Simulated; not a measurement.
# Ga4S4, PBE: a self-consistent calculation at fixed positions

Program: an electronic-structure code (development build), plane waves with its own PAW datasets. The cell is strained, with displaced atoms. It was generated, and needn't be a real material.

## Input

Lengths are in Å, energies in eV and positions fractional. Keys for the starting density, mixing and convergence are left out.

```yaml
crystal:
  lattice:
    - [1.75903, 3.050116, 0.000114]
    - [-1.766292, 3.054308, 0.001237]
    - [-0.004858, 0.003372, 15.20579]
  atoms:
    - { symbol: Ga, position: [0.301745, 0.353124, 0.15195] }
    - { symbol: Ga, position: [0.662988, 0.696536, 0.666124] }
    - { symbol: Ga, position: [0.325402, 0.419033, 0.356321] }
    - { symbol: Ga, position: [0.643664, 0.712446, 0.830323] }
    - { symbol: S, position: [0.285012, 0.40192, 0.589926] }
    - { symbol: S, position: [0.773519, 0.622954, 0.098187] }
    - { symbol: S, position: [0.373162, 0.305319, 0.898121] }
    - { symbol: S, position: [0.688284, 0.608355, 0.407434] }
kpoints:
  mp_grid: { grid: [6, 6, 2], shift: [0.5, 0.5, 0.0] }
magnetization:
  spin_polarized: false
scf:
  occupations: { method: fermi_dirac }
  lower_state_search: "off"
hamiltonian:
  pseudopotentials: { kind: paw }
  xc: pbe
basis:
  ecutwfc: 420
```

## Result

- Free energy: -18739.9592 eV per cell, -2342.4949 eV per atom (its zero depends on the PAW datasets)
- Energy extrapolated to zero smearing: -18739.9563 eV per cell
- Valence electrons: 76
- k-points at the start of the run: 36
- Spin: not polarised

Electrons near each atom are the smooth valence density's integral over a sphere (radii in Å: Ga 1.40, S 1.32). The spheres may overlap, only waves up to 11 Å⁻¹ are summed, and the values aren't ionic charges.

| Atom | Electrons |
|---|---|
| Ga 1 | 12.74 |
| Ga 2 | 12.25 |
| Ga 3 | 12.72 |
| Ga 4 | 12.42 |
| S 5 | 5.41 |
| S 6 | 5.90 |
| S 7 | 5.52 |
| S 8 | 5.86 |

Long-wave Fourier components of the smooth valence density, as its integral over the cell times exp(-iG·r), in electrons:

| h k l | d, Å | Re | Im |
|---|---|---|---|
| 0 0 1 | 15.206 | -1.14 | 1.77 |
| 0 0 2 | 7.603 | -11.6 | 0.19 |
| 0 0 3 | 5.069 | -2.00 | -8.17 |
| 0 0 4 | 3.801 | -36.6 | 0.87 |
| 0 1 0 | 3.056 | -26.1 | 5.25 |
| 1 1 0 | 3.052 | -22.3 | 3.08 |
| 1 0 0 | 3.050 | -20.8 | -1.04 |
| 0 0 5 | 3.041 | 3.02 | 2.42 |
| 0 1 1 | 2.997 | -16.7 | 4.71 |
| 0 1 -1 | 2.996 | 23.7 | -8.90 |
| 1 1 1 | 2.993 | 16.7 | -5.53 |
| 1 1 -1 | 2.992 | -24.1 | 4.60 |
| 1 0 -1 | 2.990 | 21.6 | 4.86 |
| 1 0 1 | 2.990 | -20.0 | -4.13 |

This state isn't known to be the ground state.
